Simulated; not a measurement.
# Zn6P4, a composed functional: a self-consistent calculation at fixed positions

Program: an electronic-structure code (development build), plane waves with its own PAW datasets. The cell is strained, with displaced atoms. It was generated, and needn't be a real material.

## Input

Lengths are in Å, energies in eV and positions fractional. Keys for the starting density, mixing and convergence are left out.

```yaml
crystal:
  lattice:
    - [5.721288, -0.003352, -0.003334]
    - [-0.003352, 5.717846, 0.009984]
    - [-0.003334, 0.009984, 5.754444]
  atoms:
    - { symbol: Zn, position: [0.990493, 0.508975, 0.477778] }
    - { symbol: Zn, position: [0.00685, 0.509095, 0.010082] }
    - { symbol: Zn, position: [0.491468, 0.007087, 0.498552] }
    - { symbol: Zn, position: [0.988738, 0.96507, 0.489214] }
    - { symbol: Zn, position: [0.508074, 0.997086, 0.00257] }
    - { symbol: Zn, position: [0.485423, 0.489166, 0.008004] }
    - { symbol: P, position: [0.246745, 0.242508, 0.252845] }
    - { symbol: P, position: [0.261294, 0.76654, 0.757425] }
    - { symbol: P, position: [0.750023, 0.751253, 0.249059] }
    - { symbol: P, position: [0.750074, 0.250859, 0.742835] }
kpoints:
  mp_grid: { grid: [3, 3, 3], shift: [0.5, 0.5, 0.5] }
magnetization:
  spin_polarized: false
scf:
  occupations: { method: cold, width: 0.0406 }
  lower_state_search: "off"
hamiltonian:
  pseudopotentials: { kind: paw }
  xc: { exchange: r2scan, correlation: pbesol }
basis:
  ecutwfc: 500
```

## Result

- Free energy: -23031.0084 eV per cell, -2303.1008 eV per atom (its zero depends on the PAW datasets)
- Energy extrapolated to zero smearing: -23031.0084 eV per cell
- Valence electrons: 92
- k-points at the start of the run: 14
- Spin: not polarised

Electrons near each atom are the smooth valence density's integral over a sphere (radii in Å: Zn 1.40, P 1.39). The spheres may overlap, only waves up to 11 Å⁻¹ are summed, and the values aren't ionic charges.

| Atom | Electrons |
|---|---|
| Zn 1 | 11.30 |
| Zn 2 | 11.24 |
| Zn 3 | 11.30 |
| Zn 4 | 11.34 |
| Zn 5 | 11.29 |
| Zn 6 | 11.24 |
| P 7 | 4.66 |
| P 8 | 4.65 |
| P 9 | 4.75 |
| P 10 | 4.58 |

Long-wave Fourier components of the smooth valence density, as its integral over the cell times exp(-iG·r), in electrons:

| h k l | d, Å | Re | Im |
|---|---|---|---|
| 0 0 1 | 5.754 | 0.05 | -3.63 |
| 1 0 0 | 5.721 | -0.18 | -0.07 |
| 0 1 0 | 5.718 | 0.39 | 2.46 |
| 0 1 1 | 4.063 | -18.5 | -0.10 |
| 1 0 -1 | 4.060 | -18.9 | 0.42 |
| 1 0 1 | 4.055 | -18.8 | -3.93 |
| 0 1 -1 | 4.049 | -19.0 | -3.50 |
| 1 -1 0 | 4.047 | -18.9 | -2.90 |
| 1 1 0 | 4.042 | -19.5 | 4.74 |
| 1 -1 -1 | 3.315 | 0.12 | 11.8 |
| 1 1 1 | 3.310 | 0.88 | 9.99 |
| 1 -1 1 | 3.305 | -0.29 | -3.99 |
| 1 1 -1 | 3.305 | -0.31 | -9.70 |
| 0 0 2 | 2.877 | 42.3 | 1.47 |

This state isn't known to be the ground state.
